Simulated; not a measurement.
# Au2Sn2Ca2, PBEsol: a self-consistent calculation at fixed positions

Program: an electronic-structure code (development build), plane waves with its own PAW datasets. The cell is a crystal's, with a point defect. It was generated, and needn't be a real material.

## Input

Lengths are in Å, energies in eV and positions fractional. Keys for the starting density, mixing and convergence are left out.

```yaml
crystal:
  lattice:
    - [-2.268466, 3.400348, 3.818133]
    - [4.515427, -0.059765, 0.042117]
    - [2.174243, 3.44195, -3.910691]
  atoms:
    - { symbol: Au, position: [0.888852, 0.693282, 0.531746] }
    - { symbol: Sn, position: [0.464874, 0.626748, 0.10177] }
    - { symbol: Sn, position: [0.29259, 0.996864, 0.282789] }
    - { symbol: Au, position: [0.631768, 0.018815, 0.665059] }
    - { symbol: Ca, position: [0.303825, 0.287015, 0.665917] }
    - { symbol: Ca, position: [0.944314, 0.483341, 0.141908] }
kpoints:
  mp_grid: { grid: [4, 5, 4], shift: [0.5, 0.0, 0.0] }
magnetization:
  spin_polarized: false
scf:
  occupations: { method: fermi_dirac }
  lower_state_search: "off"
hamiltonian:
  pseudopotentials: { kind: paw }
  xc: pbesol
basis:
  ecutwfc: 420
```

## Result

- Free energy: -41501.4225 eV per cell, -6916.9037 eV per atom (its zero depends on the PAW datasets)
- Energy extrapolated to zero smearing: -41501.3787 eV per cell
- Valence electrons: 86
- k-points at the start of the run: 40
- Spin: not polarised

Electrons near each atom are the smooth valence density's integral over a sphere (radii in Å: Au 1.40, Sn 1.40, Ca 1.40). The spheres may overlap, only waves up to 11 Å⁻¹ are summed, and the values aren't ionic charges.

| Atom | Electrons |
|---|---|
| Au 1 | 18.04 |
| Sn 2 | 12.69 |
| Sn 3 | 12.88 |
| Au 4 | 18.16 |
| Ca 5 | 8.77 |
| Ca 6 | 8.79 |

Long-wave Fourier components of the smooth valence density, as its integral over the cell times exp(-iG·r), in electrons:

| h k l | d, Å | Re | Im |
|---|---|---|---|
| 0 0 1 | 5.201 | -16.1 | -0.27 |
| 1 0 0 | 5.067 | -7.77 | 3.85 |
| 0 1 0 | 3.934 | 3.70 | 11.6 |
| 1 0 -1 | 3.884 | 6.25 | -4.54 |
| 1 -1 -1 | 3.872 | 8.19 | 14.0 |
| 1 -1 0 | 3.814 | -3.38 | -7.49 |
| 0 1 1 | 3.722 | -4.80 | 5.71 |
| 1 0 1 | 3.419 | -20.0 | -12.9 |
| 0 1 -1 | 2.763 | -16.7 | -9.99 |
| 1 1 0 | 2.688 | -19.7 | 3.09 |
| 1 -1 -2 | 2.686 | -0.58 | -5.09 |
| 2 -1 -1 | 2.682 | -22.6 | -6.30 |
| 1 -1 1 | 2.629 | -8.90 | 13.6 |
| 0 0 2 | 2.600 | -3.56 | -25.9 |

This state isn't known to be the ground state.
